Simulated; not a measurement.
# Sb2Rb2Mn2, a composed functional: a self-consistent calculation at fixed positions

Program: an electronic-structure code (development build), plane waves with its own PAW datasets. The cell matches entry 1538916 of the Crystallography Open Database, at 0.991 times its volume per atom.

## Input

Lengths are in Å, energies in eV and positions fractional. Keys for the starting density, mixing and convergence are left out.

```yaml
crystal:
  lattice:
    - [4.71789522, 0.0, 0.0]
    - [0.0, 4.71789522, 0.0]
    - [0.0, 0.0, 8.4375652]
  atoms:
    - { symbol: Sb, position: [0.0, 0.5, 0.178] }
    - { symbol: Sb, position: [0.5, 0.0, 0.822] }
    - { symbol: Rb, position: [0.0, 0.5, 0.646] }
    - { symbol: Rb, position: [0.5, 0.0, 0.354] }
    - { symbol: Mn, position: [0.0, 0.0, 0.0], spin: 4.5 }
    - { symbol: Mn, position: [0.5, 0.5, 0.0], spin: -4.5 }
kpoints:
  mp_grid: { grid: [4, 4, 2], shift: [0.0, 0.0, 0.5] }
magnetization:
  spin_polarized: true
scf:
  occupations: { method: fermi_dirac }
hamiltonian:
  pseudopotentials: { kind: paw }
  xc: { exchange: r2scan, correlation: pbe }
basis:
  ecutwfc: 500
```

## Result

- Free energy: -27363.2817 eV per cell, -4560.5470 eV per atom (its zero depends on the PAW datasets)
- Energy extrapolated to zero smearing: -27363.2816 eV per cell
- Valence electrons: 78
- k-points at the start of the run: 6
- Spin: collinear
- Total spin moment of the cell: about 0.0 μB

Electrons near each atom are the smooth valence density's integral over a sphere (radii in Å: Sb 1.40, Rb 1.40, Mn 1.40). The spheres may overlap, only waves up to 11 Å⁻¹ are summed, and the values aren't ionic charges. The spin moments are the program's own, from other spheres that don't overlap.

| Atom | Electrons | Spin moment, μB |
|---|---|---|
| Sb 1 | 13.27 | 0.00 |
| Sb 2 | 13.27 | 0.00 |
| Rb 3 | 7.50 | 0.00 |
| Rb 4 | 7.50 | 0.00 |
| Mn 5 | 13.92 | 4.32 |
| Mn 6 | 13.92 | -4.32 |

Long-wave Fourier components of the smooth valence density, as its integral over the cell times exp(-iG·r), in electrons:

| h k l | d, Å | Re | Im |
|---|---|---|---|
| 0 0 1 | 8.438 | 31.0 | 0.00 |
| 0 0 2 | 4.219 | 7.00 | 0.00 |
| 0 1 1 | 4.118 | 0.00 | 11.1 |
| 0 1 -1 | 4.118 | 0.00 | -11.1 |
| 1 0 1 | 4.118 | 0.00 | -11.1 |
| 1 0 -1 | 4.118 | 0.00 | 11.1 |
| 1 1 0 | 3.336 | -7.11 | 0.00 |
| 1 -1 0 | 3.336 | -7.11 | 0.00 |
| 0 1 2 | 3.145 | 0.00 | 23.0 |
| 0 1 -2 | 3.145 | 0.00 | -23.0 |
| 1 0 2 | 3.145 | 0.00 | -23.0 |
| 1 0 -2 | 3.145 | 0.00 | 23.0 |
| 1 1 1 | 3.102 | 18.4 | 0.00 |
| 1 1 -1 | 3.102 | 18.4 | 0.00 |

This state isn't known to be the ground state.
